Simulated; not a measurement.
# Ag2Ga2Se4, BLYP with spin-orbit coupling: a self-consistent calculation at fixed positions

Program: an electronic-structure code (development build), plane waves with its own PAW datasets. The cell matches entry 1509351 of the Crystallography Open Database, at 1.009 times its volume per atom.

## Input

Lengths are in Å, energies in eV and positions fractional. Keys for the starting density, mixing and convergence are left out.

```yaml
crystal:
  lattice:
    - [0.0, 5.990018, 0.0]
    - [5.990018, 0.0, 0.0]
    - [2.995009, 2.995009, -5.4555]
  atoms:
    - { symbol: Ag, position: [0.0, 0.0, 0.0] }
    - { symbol: Ag, position: [0.75, 0.25, 0.5] }
    - { symbol: Ga, position: [0.5, 0.5, 0.0] }
    - { symbol: Ga, position: [0.25, 0.75, 0.5] }
    - { symbol: Se, position: [0.375, 0.395, 0.75] }
    - { symbol: Se, position: [0.605, 0.125, 0.25] }
    - { symbol: Se, position: [0.875, 0.855, 0.75] }
    - { symbol: Se, position: [0.145, 0.625, 0.25] }
kpoints:
  mp_grid: { grid: [4, 4, 4], shift: [0.0, 0.0, 0.0] }
magnetization:
  noncollinear: true
  spin_orbit: true
scf:
  occupations: { method: fermi_dirac }
hamiltonian:
  pseudopotentials: { kind: paw_fr }
  xc: blyp
basis:
  ecutwfc: 420
```

## Result

- Free energy: -44727.1588 eV per cell, -5590.8949 eV per atom (its zero depends on the PAW datasets)
- Energy extrapolated to zero smearing: -44727.1541 eV per cell
- Valence electrons: 128
- k-points at the start of the run: 13
- Spin: spinor wavefunctions, with every site's spin moment under 0.01 μB

Electrons near each atom are the smooth valence density's integral over a sphere (radii in Å: Ag 1.40, Ga 1.40, Se 1.40). The spheres may overlap, only waves up to 11 Å⁻¹ are summed, and the values aren't ionic charges.

| Atom | Electrons |
|---|---|
| Ag 1 | 18.15 |
| Ag 2 | 18.15 |
| Ga 3 | 12.11 |
| Ga 4 | 12.11 |
| Se 5 | 15.15 |
| Se 6 | 15.15 |
| Se 7 | 15.15 |
| Se 8 | 15.15 |

Long-wave Fourier components of the smooth valence density, as its integral over the cell times exp(-iG·r), in electrons:

| h k l | d, Å | Re | Im |
|---|---|---|---|
| 0 1 0 | 5.251 | 2.77 | -2.77 |
| 0 1 1 | 5.251 | 2.77 | 2.77 |
| 1 0 0 | 5.251 | 2.77 | 2.77 |
| 1 0 1 | 5.251 | 2.77 | -2.77 |
| 1 1 0 | 3.346 | 46.2 | 46.2 |
| 1 1 2 | 3.346 | 46.2 | -46.2 |
| 1 -1 1 | 3.346 | 46.2 | 46.2 |
| 1 -1 -1 | 3.346 | 46.2 | -46.2 |
| 0 1 2 | 3.109 | 5.81 | -5.81 |
| 0 1 -1 | 3.109 | 5.81 | 5.81 |
| 1 0 2 | 3.109 | 5.81 | 5.81 |
| 1 0 -1 | 3.109 | 5.81 | -5.81 |
| 0 2 1 | 2.995 | 0.46 | 0.00 |
| 2 0 1 | 2.995 | 0.46 | 0.00 |

This state isn't known to be the ground state.
